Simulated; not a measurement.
# Zn2S2, a composed functional: a self-consistent calculation at fixed positions

Program: an electronic-structure code (development build), plane waves with its own PAW datasets. The cell is a known structure type with other elements put in, at an estimated volume. It was generated, and needn't be a real material.

## Input

Lengths are in Å, energies in eV and positions fractional. Keys for the starting density, mixing and convergence are left out.

```yaml
crystal:
  lattice:
    - [1.923248, 3.331162, 0.0]
    - [-1.923248, 3.331162, 0.0]
    - [0.0, 0.0, 6.310959]
  atoms:
    - { symbol: Zn, position: [0.33333, 0.33334, 0.0] }
    - { symbol: Zn, position: [0.66666, 0.66667, 0.5] }
    - { symbol: S, position: [0.33333, 0.33334, 0.385] }
    - { symbol: S, position: [0.66666, 0.66667, 0.885] }
kpoints:
  mp_grid: { grid: [3, 3, 2], shift: [0, 0, 0] }
magnetization:
  spin_polarized: false
scf:
  occupations: { method: fermi_dirac }
hamiltonian:
  pseudopotentials: { kind: paw }
  xc: { preset: r2scan0, exx: 0.323 }
basis:
  ecutwfc: 500
```

## Result

The hybrid ran on the mesh above. Its free energy and density were then corrected to a 5×5×3 mesh, by adding the change that an r2SCAN run showed between the two meshes.

- Free energy: -8462.8896 eV per cell, -2115.7224 eV per atom (its zero depends on the PAW datasets)
- Valence electrons: 36
- k-points at the start of the run: 6
- Spin: not polarised

Electrons near each atom are the smooth valence density's integral over a sphere (radii in Å: Zn 1.40, S 1.32). The spheres may overlap, only waves up to 11 Å⁻¹ are summed, and the values aren't ionic charges.

| Atom | Electrons |
|---|---|
| Zn 1 | 11.36 |
| Zn 2 | 11.36 |
| S 3 | 5.48 |
| S 4 | 5.48 |

Long-wave Fourier components of the smooth valence density, as its integral over the cell times exp(-iG·r), in electrons:

| h k l | d, Å | Re | Im |
|---|---|---|---|
| 1 0 0 | 3.331 | -12.0 | 0.00 |
| 0 1 0 | 3.331 | -12.0 | 0.00 |
| 1 1 0 | 3.331 | -12.0 | 0.00 |
| 0 0 2 | 3.155 | 18.0 | 5.76 |
| 0 1 1 | 2.946 | -2.95 | -11.1 |
| 0 1 -1 | 2.946 | 2.95 | -11.1 |
| 1 0 1 | 2.946 | -2.95 | -11.1 |
| 1 0 -1 | 2.946 | 2.95 | -11.1 |
| 1 1 1 | 2.946 | 2.95 | 11.1 |
| 1 1 -1 | 2.946 | -2.95 | 11.1 |
| 1 0 2 | 2.291 | -7.36 | -1.35 |
| 1 0 -2 | 2.291 | -7.36 | 1.35 |
| 0 1 2 | 2.291 | -7.36 | -1.35 |
| 0 1 -2 | 2.291 | -7.36 | 1.35 |

This state isn't known to be the ground state.
